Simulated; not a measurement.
# H8F2N2, a composed functional: a self-consistent calculation at fixed positions

Program: an electronic-structure code (development build), plane waves with its own PAW datasets. The cell is strained, with displaced atoms. It was generated, and needn't be a real material.

## Input

Lengths are in Å, energies in eV and positions fractional. Keys for the starting density, mixing and convergence are left out.

```yaml
crystal:
  lattice:
    - [2.173496, 3.874331, 0.053222]
    - [-2.231092, 3.907584, -0.000691]
    - [0.087004, 0.048945, 7.301126]
  atoms:
    - { symbol: H, position: [0.455982, 0.083111, 0.429436] }
    - { symbol: H, position: [0.913354, 0.54166, 0.926474] }
    - { symbol: H, position: [0.45794, 0.459364, 0.428103] }
    - { symbol: H, position: [0.536678, 0.91515, 0.926722] }
    - { symbol: H, position: [0.090636, 0.459707, 0.427277] }
    - { symbol: H, position: [0.544899, 0.540554, 0.927852] }
    - { symbol: H, position: [0.333789, 0.336789, 0.217444] }
    - { symbol: H, position: [0.667176, 0.661944, 0.715057] }
    - { symbol: F, position: [0.329942, 0.338016, 0.997553] }
    - { symbol: F, position: [0.667123, 0.666299, 0.503884] }
    - { symbol: "N", position: [0.331203, 0.333603, 0.37856] }
    - { symbol: "N", position: [0.665586, 0.665994, 0.878558] }
kpoints:
  mp_grid: { grid: [5, 5, 3], shift: [0.0, 0.0, 0.5] }
magnetization:
  spin_polarized: false
scf:
  occupations: { method: fermi_dirac, width: 0.083 }
  lower_state_search: "off"
hamiltonian:
  pseudopotentials: { kind: paw }
  xc: { exchange: { rpw86: 0.65, b88: 0.35 }, correlation: vwn5 }
basis:
  ecutwfc: 420
```

## Result

- Free energy: -2571.0433 eV per cell, -214.2536 eV per atom (its zero depends on the PAW datasets)
- Energy extrapolated to zero smearing: -2571.0433 eV per cell
- Valence electrons: 32
- k-points at the start of the run: 38
- Spin: not polarised

Electrons near each atom are the smooth valence density's integral over a sphere (radii in Å: H 0.66, F 0.96, N 1.02). The spheres may overlap, only waves up to 11 Å⁻¹ are summed, and the values aren't ionic charges.

| Atom | Electrons |
|---|---|
| H 1 | 0.92 |
| H 2 | 0.97 |
| H 3 | 0.90 |
| H 4 | 0.96 |
| H 5 | 1.05 |
| H 6 | 0.96 |
| H 7 | 0.71 |
| H 8 | 0.70 |
| F 9 | 6.71 |
| F 10 | 6.71 |
| N 11 | 5.61 |
| N 12 | 5.61 |

Long-wave Fourier components of the smooth valence density, as its integral over the cell times exp(-iG·r), in electrons:

| h k l | d, Å | Re | Im |
|---|---|---|---|
| 0 0 1 | 7.299 | 0.00 | 0.30 |
| 1 1 0 | 3.890 | -12.2 | -0.04 |
| 0 1 0 | 3.857 | -12.5 | 0.09 |
| 1 0 0 | 3.807 | -12.1 | -0.12 |
| 0 0 2 | 3.650 | 13.7 | 10.3 |
| 1 1 1 | 3.453 | 6.35 | 4.46 |
| 0 1 -1 | 3.431 | 6.02 | -4.34 |
| 1 0 1 | 3.415 | -6.14 | -4.75 |
| 1 1 -1 | 3.414 | -6.10 | 4.60 |
| 0 1 1 | 3.390 | -6.26 | -4.58 |
| 1 0 -1 | 3.338 | 6.15 | -4.39 |
| 1 1 2 | 2.680 | -5.80 | -3.81 |
| 1 0 2 | 2.672 | -5.00 | -3.85 |
| 0 1 -2 | 2.670 | -5.97 | 3.91 |

This state isn't known to be the ground state.
